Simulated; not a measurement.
# Sn8Pr4Li4, PBE: a self-consistent calculation at fixed positions

Program: an electronic-structure code (development build), plane waves with its own PAW datasets. The cell is a known structure type with other elements put in, then strained and with its atoms displaced. It was generated, and needn't be a real material.

## Input

Lengths are in Å, energies in eV and positions fractional. Keys for the starting density, mixing and convergence are left out.

```yaml
crystal:
  lattice:
    - [8.254054, 0.030548, -0.005195]
    - [0.015504, 4.191205, 0.031481]
    - [-0.007132, 0.085156, 11.404819]
  atoms:
    - { symbol: Sn, position: [0.21799, 0.234558, 0.062043] }
    - { symbol: Sn, position: [0.283408, 0.741145, 0.567862] }
    - { symbol: Sn, position: [0.723028, 0.209791, 0.444656] }
    - { symbol: Sn, position: [0.773888, 0.739587, 0.918138] }
    - { symbol: Sn, position: [0.168434, 0.234016, 0.691786] }
    - { symbol: Sn, position: [0.352542, 0.709188, 0.1843] }
    - { symbol: Sn, position: [0.651466, 0.257169, 0.818498] }
    - { symbol: Sn, position: [0.844219, 0.78729, 0.328142] }
    - { symbol: Pr, position: [0.17024, 0.268382, 0.376625] }
    - { symbol: Pr, position: [0.355287, 0.757733, 0.861675] }
    - { symbol: Pr, position: [0.620425, 0.253207, 0.138969] }
    - { symbol: Pr, position: [0.863852, 0.762995, 0.619047] }
    - { symbol: Li, position: [0.473811, 0.299619, 0.593674] }
    - { symbol: Li, position: [8.1e-05, 0.746533, 0.101266] }
    - { symbol: Li, position: [0.019326, 0.234474, 0.892309] }
    - { symbol: Li, position: [0.524734, 0.758625, 0.408408] }
kpoints:
  mp_grid: { grid: [2, 4, 2], shift: [0.5, 0.0, 0.5] }
magnetization:
  spin_polarized: false
scf:
  occupations: { method: fermi_dirac }
  lower_state_search: "off"
hamiltonian:
  pseudopotentials: { kind: paw }
  xc: pbe
basis:
  ecutwfc: 420
```

## Result

- Free energy: -76754.2229 eV per cell, -4797.1389 eV per atom (its zero depends on the PAW datasets)
- Energy extrapolated to zero smearing: -76753.1957 eV per cell
- Valence electrons: 176
- k-points at the start of the run: 8
- Spin: not polarised

Electrons near each atom are the smooth valence density's integral over a sphere (radii in Å: Sn 1.40, Pr 1.40, Li 1.40). The spheres may overlap, only waves up to 11 Å⁻¹ are summed, and the values aren't ionic charges.

| Atom | Electrons |
|---|---|
| Sn 1 | 12.45 |
| Sn 2 | 12.54 |
| Sn 3 | 12.58 |
| Sn 4 | 12.49 |
| Sn 5 | 12.48 |
| Sn 6 | 12.47 |
| Sn 7 | 12.50 |
| Sn 8 | 12.48 |
| Pr 9 | 10.39 |
| Pr 10 | 10.42 |
| Pr 11 | 10.40 |
| Pr 12 | 10.42 |
| Li 13 | 2.95 |
| Li 14 | 2.70 |
| Li 15 | 2.84 |
| Li 16 | 2.89 |

Long-wave Fourier components of the smooth valence density, as its integral over the cell times exp(-iG·r), in electrons:

| h k l | d, Å | Re | Im |
|---|---|---|---|
| 0 0 1 | 11.404 | -3.07 | 2.93 |
| 1 0 0 | 8.254 | -4.37 | -3.07 |
| 1 0 -1 | 6.691 | -12.9 | -3.60 |
| 1 0 1 | 6.682 | -12.6 | -0.32 |
| 0 0 2 | 5.702 | 1.12 | 2.73 |
| 1 0 -2 | 4.694 | 34.6 | 0.38 |
| 1 0 2 | 4.688 | -29.3 | 3.17 |
| 0 1 0 | 4.191 | 2.25 | -0.06 |
| 2 0 0 | 4.127 | -51.8 | 1.17 |
| 0 1 1 | 3.953 | -0.65 | -1.78 |
| 0 1 -1 | 3.915 | -5.96 | -2.24 |
| 2 0 -1 | 3.882 | -1.70 | -1.25 |
| 2 0 1 | 3.879 | 10.2 | -7.72 |
| 0 0 3 | 3.801 | -7.94 | -0.94 |

This state isn't known to be the ground state.
